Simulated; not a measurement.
# La3In, PBE: a self-consistent calculation at fixed positions

Program: an electronic-structure code (development build), plane waves with its own PAW datasets. The cell is a known structure type with other elements put in, then strained and with its atoms displaced. It was generated, and needn't be a real material.

## Input

Lengths are in Å, energies in eV and positions fractional. Keys for the starting density, mixing and convergence are left out.

```yaml
crystal:
  lattice:
    - [5.024722, 0.022774, 0.055614]
    - [0.022774, 5.116399, -0.015413]
    - [0.055614, -0.015413, 5.094491]
  atoms:
    - { symbol: La, position: [0.002505, 0.523045, 0.505924] }
    - { symbol: La, position: [0.473066, 0.006078, 0.50337] }
    - { symbol: La, position: [0.488335, 0.491879, 0.990134] }
    - { symbol: In, position: [0.999528, 0.004045, 0.010075] }
kpoints:
  mp_grid: { grid: [4, 4, 4], shift: [0.0, 0.5, 0.5] }
magnetization:
  spin_polarized: false
scf:
  occupations: { method: fermi_dirac, width: 0.0366 }
  lower_state_search: "off"
hamiltonian:
  pseudopotentials: { kind: paw }
  xc: pbe
basis:
  ecutwfc: 420
```

## Result

- Free energy: -24349.3139 eV per cell, -6087.3285 eV per atom (its zero depends on the PAW datasets)
- Energy extrapolated to zero smearing: -24349.3020 eV per cell
- Valence electrons: 46
- k-points at the start of the run: 32
- Spin: not polarised

Electrons near each atom are the smooth valence density's integral over a sphere (radii in Å: La 1.40, In 1.40). The spheres may overlap, only waves up to 11 Å⁻¹ are summed, and the values aren't ionic charges.

| Atom | Electrons |
|---|---|
| La 1 | 8.29 |
| La 2 | 8.29 |
| La 3 | 8.28 |
| In 4 | 11.48 |

Long-wave Fourier components of the smooth valence density, as its integral over the cell times exp(-iG·r), in electrons:

| h k l | d, Å | Re | Im |
|---|---|---|---|
| 0 1 0 | 5.116 | 3.21 | 0.14 |
| 0 0 1 | 5.093 | 3.11 | 0.23 |
| 1 0 0 | 5.024 | 3.27 | -1.89 |
| 0 1 -1 | 3.621 | 3.56 | -0.08 |
| 1 0 1 | 3.617 | 3.56 | -0.19 |
| 1 1 0 | 3.601 | 3.65 | 0.60 |
| 0 1 1 | 3.599 | 3.53 | -1.99 |
| 1 -1 0 | 3.568 | 3.74 | -1.35 |
| 1 0 -1 | 3.538 | 3.50 | 1.37 |
| 1 1 1 | 2.956 | 18.8 | -0.26 |
| 1 -1 1 | 2.950 | 18.8 | 1.12 |
| 1 1 -1 | 2.925 | 18.6 | 0.63 |
| 1 -1 -1 | 2.896 | 18.2 | 1.96 |
| 0 2 0 | 2.558 | 15.0 | -1.08 |

This state isn't known to be the ground state.
